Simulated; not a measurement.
# Tl2K2Mg2, r2SCAN: a self-consistent calculation at fixed positions

Program: an electronic-structure code (development build), plane waves with its own PAW datasets. The cell is a known structure type with other elements put in, at an estimated volume. It was generated, and needn't be a real material.

## Input

Lengths are in Å, energies in eV and positions fractional. Keys for the starting density, mixing and convergence are left out.

```yaml
crystal:
  lattice:
    - [0.0, 3.78061, 0.0]
    - [6.718648, -1.890305, 0.0]
    - [1.864015, 0.0, -6.29281]
  atoms:
    - { symbol: Tl, position: [0.362, 0.724, 0.851] }
    - { symbol: Tl, position: [0.638, 0.276, 0.149] }
    - { symbol: K, position: [0.128, 0.256, 0.654] }
    - { symbol: K, position: [0.872, 0.744, 0.346] }
    - { symbol: Mg, position: [0.748, 0.496, 0.76] }
    - { symbol: Mg, position: [0.252, 0.504, 0.24] }
kpoints:
  mp_grid: { grid: [5, 3, 3], shift: [0.5, 0.5, 0.0] }
magnetization:
  spin_polarized: false
scf:
  occupations: { method: fermi_dirac }
  lower_state_search: "off"
hamiltonian:
  pseudopotentials: { kind: paw }
  xc: r2scan
basis:
  ecutwfc: 500
```

## Result

- Free energy: -29849.6367 eV per cell, -4974.9395 eV per atom (its zero depends on the PAW datasets)
- Energy extrapolated to zero smearing: -29849.5855 eV per cell
- Valence electrons: 64
- k-points at the start of the run: 23
- Spin: not polarised

Electrons near each atom are the smooth valence density's integral over a sphere (radii in Å: Tl 1.40, K 1.40, Mg 1.40). The spheres may overlap, only waves up to 11 Å⁻¹ are summed, and the values aren't ionic charges.

| Atom | Electrons |
|---|---|
| Tl 1 | 11.50 |
| Tl 2 | 11.50 |
| K 3 | 7.98 |
| K 4 | 7.98 |
| Mg 5 | 9.28 |
| Mg 6 | 9.28 |

Long-wave Fourier components of the smooth valence density, as its integral over the cell times exp(-iG·r), in electrons:

| h k l | d, Å | Re | Im |
|---|---|---|---|
| 0 1 0 | 6.442 | -22.3 | 0.00 |
| 0 0 1 | 6.293 | 5.78 | 0.00 |
| 0 1 1 | 5.320 | -7.24 | 0.00 |
| 0 1 -1 | 3.973 | 1.40 | 0.00 |
| 1 0 0 | 3.628 | -2.96 | 0.00 |
| 1 -1 0 | 3.628 | -2.95 | 0.00 |
| 0 2 1 | 3.268 | 1.10 | 0.00 |
| 1 0 1 | 3.258 | -8.97 | 0.00 |
| 1 -1 -1 | 3.258 | -8.97 | 0.00 |
| 0 2 0 | 3.221 | -10.1 | 0.00 |
| 0 1 2 | 3.209 | -8.25 | 0.00 |
| 0 0 2 | 3.146 | -22.2 | 0.00 |
| 1 0 -1 | 3.039 | -9.90 | 0.00 |
| 1 -1 1 | 3.039 | -9.90 | 0.00 |

This state isn't known to be the ground state.
